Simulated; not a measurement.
# Se6I4, PBE with spin-orbit coupling: a self-consistent calculation at fixed positions

Program: an electronic-structure code (development build), plane waves with its own PAW datasets. The cell is a known structure type with other elements put in, at an estimated volume. It was generated, and needn't be a real material.

## Input

Lengths are in Å, energies in eV and positions fractional. Keys for the starting density, mixing and convergence are left out.

```yaml
crystal:
  lattice:
    - [0.0, 7.871653, 0.0]
    - [6.830677, -3.935826, 0.0]
    - [4.422419, 0.0, -7.331141]
  atoms:
    - { symbol: Se, position: [0.75, 0.3334, 0.0] }
    - { symbol: Se, position: [0.5834, 0.3334, 0.5] }
    - { symbol: Se, position: [0.0833, 0.0, 0.0] }
    - { symbol: Se, position: [0.9167, 0.0, 0.5] }
    - { symbol: Se, position: [0.4166, 0.6666, 0.0] }
    - { symbol: Se, position: [0.25, 0.6666, 0.5] }
    - { symbol: I, position: [0.4583, 0.0832, 0.875] }
    - { symbol: I, position: [0.6249, 0.0832, 0.375] }
    - { symbol: I, position: [0.125, 0.4166, 0.875] }
    - { symbol: I, position: [0.2916, 0.4166, 0.375] }
kpoints:
  mp_grid: { grid: [3, 3, 3], shift: [0.0, 0.0, 0.0] }
magnetization:
  noncollinear: true
  spin_orbit: true
scf:
  occupations: { method: fermi_dirac }
hamiltonian:
  pseudopotentials: { kind: paw_fr }
  xc: pbe
basis:
  ecutwfc: 420
```

## Result

- Free energy: -62870.3423 eV per cell, -6287.0342 eV per atom (its zero depends on the PAW datasets)
- Energy extrapolated to zero smearing: -62870.1713 eV per cell
- Valence electrons: 164
- k-points at the start of the run: 10
- Spin: spinor wavefunctions, with every site's spin moment under 0.01 μB

Electrons near each atom are the smooth valence density's integral over a sphere (radii in Å: Se 1.40, I 1.40). The spheres may overlap, only waves up to 11 Å⁻¹ are summed, and the values aren't ionic charges.

| Atom | Electrons |
|---|---|
| Se 1 | 14.81 |
| Se 2 | 14.81 |
| Se 3 | 14.71 |
| Se 4 | 14.71 |
| Se 5 | 14.81 |
| Se 6 | 14.81 |
| I 7 | 14.96 |
| I 8 | 14.96 |
| I 9 | 14.96 |
| I 10 | 14.96 |

Long-wave Fourier components of the smooth valence density, as its integral over the cell times exp(-iG·r), in electrons:

| h k l | d, Å | Re | Im |
|---|---|---|---|
| 1 -1 0 | 6.531 | -18.0 | 18.1 |
| 1 0 0 | 6.531 | -18.0 | -18.1 |
| 0 1 0 | 5.849 | 0.10 | -28.6 |
| 1 -1 -1 | 5.773 | -14.2 | -0.05 |
| 1 0 1 | 5.773 | 14.2 | -0.05 |
| 1 -1 1 | 4.299 | 0.01 | -12.7 |
| 1 0 -1 | 4.299 | -0.01 | -12.7 |
| 0 1 2 | 4.246 | 25.1 | 0.05 |
| 1 -2 -1 | 3.941 | -0.03 | -61.9 |
| 1 1 1 | 3.941 | 0.03 | -61.9 |
| 2 -1 0 | 3.936 | 61.9 | 0.00 |
| 1 0 2 | 3.682 | 14.1 | -14.2 |
| 1 -1 -2 | 3.682 | 14.1 | 14.2 |
| 0 0 2 | 3.666 | 72.8 | 46.5 |

This state isn't known to be the ground state.
